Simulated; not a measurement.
# Si4O8, r2SCAN: a self-consistent calculation at fixed positions

Program: an electronic-structure code (development build), plane waves with its own PAW datasets. The cell matches entry 9017338 of the Crystallography Open Database, at 0.987 times its volume per atom.

## Input

Lengths are in Å, energies in eV and positions fractional. Keys for the starting density, mixing and convergence are left out.

```yaml
crystal:
  lattice:
    - [4.95109615, 0.0, 0.0]
    - [0.0, 4.95109615, 0.0]
    - [0.0, 0.0, 6.89561136]
  atoms:
    - { symbol: Si, position: [0.3007, 0.3007, 0.0] }
    - { symbol: Si, position: [0.1993, 0.8007, 0.25] }
    - { symbol: Si, position: [0.6993, 0.6993, 0.5] }
    - { symbol: Si, position: [0.8007, 0.1993, 0.75] }
    - { symbol: O, position: [0.239, 0.1041, 0.1787] }
    - { symbol: O, position: [0.3959, 0.739, 0.4287] }
    - { symbol: O, position: [0.761, 0.8959, 0.6787] }
    - { symbol: O, position: [0.6041, 0.261, 0.9287] }
    - { symbol: O, position: [0.739, 0.3959, 0.5713] }
    - { symbol: O, position: [0.8959, 0.761, 0.3213] }
    - { symbol: O, position: [0.261, 0.6041, 0.0713] }
    - { symbol: O, position: [0.1041, 0.239, 0.8213] }
kpoints:
  mp_grid: { grid: [4, 4, 3], shift: [0.5, 0.5, 0.5] }
magnetization:
  spin_polarized: false
scf:
  occupations: { method: cold, width: 0.086 }
  lower_state_search: "off"
hamiltonian:
  pseudopotentials: { kind: paw }
  xc: r2scan
basis:
  ecutwfc: 500
```

## Result

- Free energy: -7120.2198 eV per cell, -593.3517 eV per atom (its zero depends on the PAW datasets)
- Energy extrapolated to zero smearing: -7120.2198 eV per cell
- Valence electrons: 64
- k-points at the start of the run: 6
- Spin: not polarised

Electrons near each atom are the smooth valence density's integral over a sphere (radii in Å: Si 1.40, O 0.95). The spheres may overlap, only waves up to 11 Å⁻¹ are summed, and the values aren't ionic charges.

| Atom | Electrons |
|---|---|
| Si 1 | 7.71 |
| Si 2 | 7.71 |
| Si 3 | 7.71 |
| Si 4 | 7.71 |
| O 5 | 6.05 |
| O 6 | 6.05 |
| O 7 | 6.05 |
| O 8 | 6.05 |
| O 9 | 6.05 |
| O 10 | 6.05 |
| O 11 | 6.05 |
| O 12 | 6.05 |

Long-wave Fourier components of the smooth valence density, as its integral over the cell times exp(-iG·r), in electrons:

| h k l | d, Å | Re | Im |
|---|---|---|---|
| 0 1 1 | 4.022 | 14.0 | -14.0 |
| 0 1 -1 | 4.022 | -14.0 | -14.0 |
| 1 0 1 | 4.022 | -14.0 | -14.0 |
| 1 0 -1 | 4.022 | 14.0 | -14.0 |
| 1 1 0 | 3.501 | 2.61 | 0.00 |
| 1 -1 0 | 3.501 | 2.61 | 0.00 |
| 1 1 1 | 3.122 | 0.00 | 6.96 |
| 1 1 -1 | 3.122 | 0.00 | 6.96 |
| 1 -1 1 | 3.122 | -6.96 | 0.00 |
| 1 -1 -1 | 3.122 | 6.96 | 0.00 |
| 0 1 2 | 2.829 | -10.4 | 0.00 |
| 0 1 -2 | 2.829 | -10.4 | 0.00 |
| 1 0 2 | 2.829 | -10.4 | 0.00 |
| 1 0 -2 | 2.829 | -10.4 | 0.00 |

This state isn't known to be the ground state.
